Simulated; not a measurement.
# K2RhF6, a composed functional: a self-consistent calculation at fixed positions

Program: an electronic-structure code (development build), plane waves with its own PAW datasets. The cell is a known structure type with other elements put in, at an estimated volume. It was generated, and needn't be a real material.

## Input

Lengths are in Å, energies in eV and positions fractional. Keys for the starting density, mixing and convergence are left out.

```yaml
crystal:
  lattice:
    - [0.0, 4.185538, 4.185538]
    - [4.185538, 0.0, 4.185538]
    - [4.185538, 4.185538, 0.0]
  atoms:
    - { symbol: K, position: [0.25, 0.25, 0.25] }
    - { symbol: K, position: [0.75, 0.75, 0.75] }
    - { symbol: Rh, position: [0.0, 0.0, 0.0] }
    - { symbol: F, position: [0.757, 0.243, 0.243] }
    - { symbol: F, position: [0.243, 0.757, 0.243] }
    - { symbol: F, position: [0.243, 0.757, 0.757] }
    - { symbol: F, position: [0.757, 0.243, 0.757] }
    - { symbol: F, position: [0.243, 0.243, 0.757] }
    - { symbol: F, position: [0.757, 0.757, 0.243] }
kpoints:
  mp_grid: { grid: [2, 2, 2], shift: [0, 0, 0] }
magnetization:
  spin_polarized: false
scf:
  occupations: { method: fermi_dirac, width: 0.0712 }
hamiltonian:
  pseudopotentials: { kind: paw }
  xc:
    exchange: pbe
    correlation: pbe
    exx: { coeff: 0.14, omega: 0.114 }
basis:
  ecutwfc: 420
```

## Result

The hybrid ran on the mesh above. Its free energy and density were then corrected to a 4×4×4 mesh, by adding the change that a PBE run showed between the two meshes.

- Free energy: -14331.9970 eV per cell, -1592.4441 eV per atom (its zero depends on the PAW datasets)
- Valence electrons: 77
- k-points at the start of the run: 3
- Spin: not polarised

Electrons near each atom are the smooth valence density's integral over a sphere (radii in Å: K 1.40, Rh 1.40, F 0.96). The spheres may overlap, only waves up to 11 Å⁻¹ are summed, and the values aren't ionic charges.

| Atom | Electrons |
|---|---|
| K 1 | 7.80 |
| K 2 | 7.80 |
| Rh 3 | 16.19 |
| F 4 | 6.64 |
| F 5 | 6.64 |
| F 6 | 6.64 |
| F 7 | 6.64 |
| F 8 | 6.64 |
| F 9 | 6.64 |

Long-wave Fourier components of the smooth valence density, as the integral over the cell of the density times exp(-iG·r), in electrons:

| h k l | d, Å | Re | Im |
|---|---|---|---|
| 0 0 1 | 4.833 | 15.3 | 0.00 |
| 0 1 0 | 4.833 | 15.3 | 0.00 |
| 1 0 0 | 4.833 | 15.3 | 0.00 |
| 1 1 1 | 4.833 | 15.3 | 0.00 |
| 0 1 1 | 4.186 | 12.6 | 0.00 |
| 1 0 1 | 4.186 | 12.6 | 0.00 |
| 1 1 0 | 4.186 | 12.6 | 0.00 |
| 0 1 -1 | 2.960 | 9.48 | 0.00 |
| 1 0 -1 | 2.960 | 9.48 | 0.00 |
| 1 1 2 | 2.960 | 9.48 | 0.00 |
| 1 2 1 | 2.960 | 9.48 | 0.00 |
| 1 -1 0 | 2.960 | 9.48 | 0.00 |
| 2 1 1 | 2.960 | 9.48 | 0.00 |
| 0 1 2 | 2.524 | 8.48 | 0.00 |

This state isn't known to be the ground state.
